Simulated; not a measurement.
# Co5Dy, r2SCAN: a self-consistent calculation at fixed positions

Program: an electronic-structure code (development build), plane waves with its own PAW datasets. The cell is a known structure type with other elements put in, then strained and with its atoms displaced. It was generated, and needn't be a real material.

## Input

Lengths are in Å, energies in eV and positions fractional. Keys for the starting density, mixing and convergence are left out.

```yaml
crystal:
  lattice:
    - [2.431564, 4.000766, 0.057488]
    - [-2.4116, 3.98924, 0.027608]
    - [0.024961, 0.041042, 4.112763]
  atoms:
    - { symbol: Co, position: [0.507411, 0.487774, 0.520452], spin: 3.0 }
    - { symbol: Co, position: [0.461692, 0.976664, 0.502439], spin: -3.0 }
    - { symbol: Co, position: [0.987446, 0.443534, 0.492884], spin: 3.0 }
    - { symbol: Co, position: [0.30558, 0.324665, 0.960833], spin: -3.0 }
    - { symbol: Co, position: [0.677658, 0.662409, 0.948944], spin: 3.0 }
    - { symbol: Dy, position: [0.000398, 0.986892, 0.00988], spin: -5.0 }
kpoints:
  mp_grid: { grid: [4, 4, 5], shift: [0.5, 0.0, 0.0] }
magnetization:
  spin_polarized: true
scf:
  occupations: { method: fermi_dirac }
hamiltonian:
  pseudopotentials: { kind: paw }
  xc: r2scan
basis:
  ecutwfc: 500
```

## Result

- Free energy: -36275.3355 eV per cell, -6045.8892 eV per atom (its zero depends on the PAW datasets)
- Energy extrapolated to zero smearing: -36275.2380 eV per cell
- Valence electrons: 105
- k-points at the start of the run: 40
- Spin: collinear
- Total spin moment of the cell: about 2.5 μB

Electrons near each atom are the smooth valence density's integral over a sphere (radii in Å: Co 1.39, Dy 1.40). The spheres may overlap, only waves up to 11 Å⁻¹ are summed, and the values aren't ionic charges. The spin moments are the program's own, from other spheres that don't overlap.

| Atom | Electrons | Spin moment, μB |
|---|---|---|
| Co 1 | 17.17 | 1.83 |
| Co 2 | 17.10 | 1.79 |
| Co 3 | 17.14 | 1.75 |
| Co 4 | 16.97 | 1.67 |
| Co 5 | 17.08 | 1.67 |
| Dy 6 | 17.98 | -5.12 |

Long-wave Fourier components of the smooth valence density, as its integral over the cell times exp(-iG·r), in electrons:

| h k l | d, Å | Re | Im |
|---|---|---|---|
| 1 0 0 | 4.150 | -10.0 | -2.26 |
| 0 1 0 | 4.133 | -12.4 | -3.32 |
| 0 0 1 | 4.112 | -0.20 | 8.52 |
| 1 1 0 | 3.994 | -14.3 | -11.4 |
| 1 0 1 | 2.952 | 14.4 | -5.25 |
| 0 1 1 | 2.915 | 11.5 | -1.31 |
| 0 1 -1 | 2.914 | 12.9 | 8.80 |
| 1 1 1 | 2.895 | 8.99 | 6.33 |
| 1 0 -1 | 2.890 | 15.5 | 6.46 |
| 1 1 -1 | 2.836 | 6.94 | 12.2 |
| 1 -1 0 | 2.421 | 21.8 | -0.01 |
| 2 1 0 | 2.338 | 19.2 | 5.08 |
| 1 2 0 | 2.329 | 18.6 | 5.51 |
| 1 -1 1 | 2.098 | 37.8 | 5.47 |

This state isn't known to be the ground state. An open f shell has many self-consistent states, and a run often ends in a higher one.
